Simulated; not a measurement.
# O7As2Mg2, a composed functional: a self-consistent calculation at fixed positions

Program: an electronic-structure code (development build), plane waves with its own PAW datasets. The cell is disordered. It was generated, and needn't be a real material.

## Input

Lengths are in Å, energies in eV and positions fractional. Keys for the starting density, mixing and convergence are left out.

```yaml
crystal:
  lattice:
    - [5.593005, 1.380199, 1.382226]
    - [-0.063485, 4.718475, -0.62206]
    - [0.093463, -0.713413, 5.048549]
  atoms:
    - { symbol: O, position: [0.503621, 0.581078, 0.85401] }
    - { symbol: O, position: [0.291629, 0.001156, 0.862661] }
    - { symbol: O, position: [0.458368, 0.903086, 0.4758] }
    - { symbol: O, position: [0.052353, 0.854555, 0.048788] }
    - { symbol: As, position: [0.907219, 0.450978, 0.995131] }
    - { symbol: As, position: [0.262778, 0.519026, 0.268067] }
    - { symbol: O, position: [0.249985, 0.331618, 0.640593] }
    - { symbol: O, position: [0.921781, 0.827429, 0.56875] }
    - { symbol: O, position: [0.26054, 0.988658, 0.248501] }
    - { symbol: Mg, position: [0.648457, 0.018397, 0.028029] }
    - { symbol: Mg, position: [0.856154, 0.294818, 0.468609] }
kpoints:
  mp_grid: { grid: [3, 4, 4], shift: [0.0, 0.5, 0.5] }
magnetization:
  spin_polarized: false
scf:
  occupations: { method: fermi_dirac }
  lower_state_search: "off"
hamiltonian:
  pseudopotentials: { kind: paw }
  xc:
    exchange: { pbe: { weight: 1.0, kappa: 0.828, mu: 0.1803 } }
    correlation: pbe
basis:
  ecutwfc: 420
```

## Result

- Free energy: -17440.9302 eV per cell, -1585.5391 eV per atom (its zero depends on the PAW datasets)
- Energy extrapolated to zero smearing: -17440.7961 eV per cell
- Valence electrons: 92
- k-points at the start of the run: 24
- Spin: not polarised

Electrons near each atom are the smooth valence density's integral over a sphere (radii in Å: O 0.95, As 1.40, Mg 1.40). The spheres may overlap, only waves up to 11 Å⁻¹ are summed, and the values aren't ionic charges.

| Atom | Electrons |
|---|---|
| O 1 | 5.36 |
| O 2 | 5.28 |
| O 3 | 5.29 |
| O 4 | 5.41 |
| As 5 | 13.80 |
| As 6 | 13.63 |
| O 7 | 5.34 |
| O 8 | 5.45 |
| O 9 | 5.42 |
| Mg 10 | 8.87 |
| Mg 11 | 8.87 |

Long-wave Fourier components of the smooth valence density, as the integral over the cell of the density times exp(-iG·r), in electrons:

| h k l | d, Å | Re | Im |
|---|---|---|---|
| 1 0 0 | 5.584 | 7.55 | -8.58 |
| 0 0 1 | 4.714 | 9.26 | -7.87 |
| 0 1 0 | 4.426 | -4.62 | -0.79 |
| 1 0 1 | 4.237 | -7.01 | 3.13 |
| 1 1 0 | 4.017 | -4.72 | -3.11 |
| 0 1 -1 | 3.917 | -2.40 | 1.00 |
| 1 -1 1 | 3.210 | 0.34 | 2.43 |
| 1 1 -1 | 3.203 | -11.1 | 2.56 |
| 1 0 -1 | 3.187 | 8.66 | 7.07 |
| 1 -1 0 | 3.097 | -14.2 | 5.72 |
| 1 1 1 | 2.930 | 3.16 | -4.69 |
| 0 1 1 | 2.807 | 0.52 | 5.77 |
| 2 0 0 | 2.792 | -7.39 | 15.8 |
| 2 0 1 | 2.768 | 3.40 | 0.21 |

This state isn't known to be the ground state.
